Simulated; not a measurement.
# Os2As4, r2SCAN: a self-consistent calculation at fixed positions

Program: an electronic-structure code (development build), plane waves with its own PAW datasets. The cell is strained, with displaced atoms. It was generated, and needn't be a real material.

## Input

Lengths are in Å, energies in eV and positions fractional. Keys for the starting density, mixing and convergence are left out.

```yaml
crystal:
  lattice:
    - [5.198289, 0.002567, 0.004422]
    - [0.002932, 5.935159, 0.000153]
    - [0.002449, 7.4e-05, 2.885467]
  atoms:
    - { symbol: Os, position: [0.999192, 0.998312, 0.991022] }
    - { symbol: Os, position: [0.541092, 0.509343, 0.474841] }
    - { symbol: As, position: [0.160411, 0.369321, 0.040903] }
    - { symbol: As, position: [0.814216, 0.634799, 0.959009] }
    - { symbol: As, position: [0.654256, 0.146296, 0.47618] }
    - { symbol: As, position: [0.365495, 0.880718, 0.466545] }
kpoints:
  mp_grid: { grid: [4, 3, 6], shift: [0.5, 0.0, 0.0] }
magnetization:
  spin_polarized: false
scf:
  occupations: { method: methfessel_paxton, width: 0.0432 }
  lower_state_search: "off"
hamiltonian:
  pseudopotentials: { kind: paw }
  xc: r2scan
basis:
  ecutwfc: 500
```

## Result

- Free energy: -42252.0279 eV per cell, -7042.0047 eV per atom (its zero depends on the PAW datasets)
- Energy extrapolated to zero smearing: -42252.0279 eV per cell
- Valence electrons: 92
- k-points at the start of the run: 36
- Spin: not polarised

Electrons near each atom are the smooth valence density's integral over a sphere (radii in Å: Os 1.40, As 1.40). The spheres may overlap, only waves up to 11 Å⁻¹ are summed, and the values aren't ionic charges.

| Atom | Electrons |
|---|---|
| Os 1 | 15.38 |
| Os 2 | 15.92 |
| As 3 | 14.48 |
| As 4 | 15.37 |
| As 5 | 14.96 |
| As 6 | 14.74 |

Long-wave Fourier components of the smooth valence density, as the integral over the cell of the density times exp(-iG·r), in electrons:

| h k l | d, Å | Re | Im |
|---|---|---|---|
| 0 1 0 | 5.935 | -0.06 | -0.31 |
| 1 0 0 | 5.198 | -3.41 | 5.40 |
| 1 1 0 | 3.912 | 3.68 | -5.49 |
| 1 -1 0 | 3.909 | 7.34 | -2.16 |
| 0 2 0 | 2.968 | 14.1 | -0.56 |
| 0 0 1 | 2.885 | -0.24 | -4.41 |
| 2 0 0 | 2.599 | -0.15 | -4.90 |
| 0 1 1 | 2.595 | -11.4 | 0.36 |
| 0 1 -1 | 2.595 | -5.18 | 1.38 |
| 1 2 0 | 2.578 | 30.2 | 0.37 |
| 1 -2 0 | 2.576 | -29.4 | -2.16 |
| 1 0 1 | 2.525 | 29.5 | 1.23 |
| 1 0 -1 | 2.521 | 37.4 | -5.25 |
| 2 1 0 | 2.382 | -17.3 | 6.45 |

This state isn't known to be the ground state.
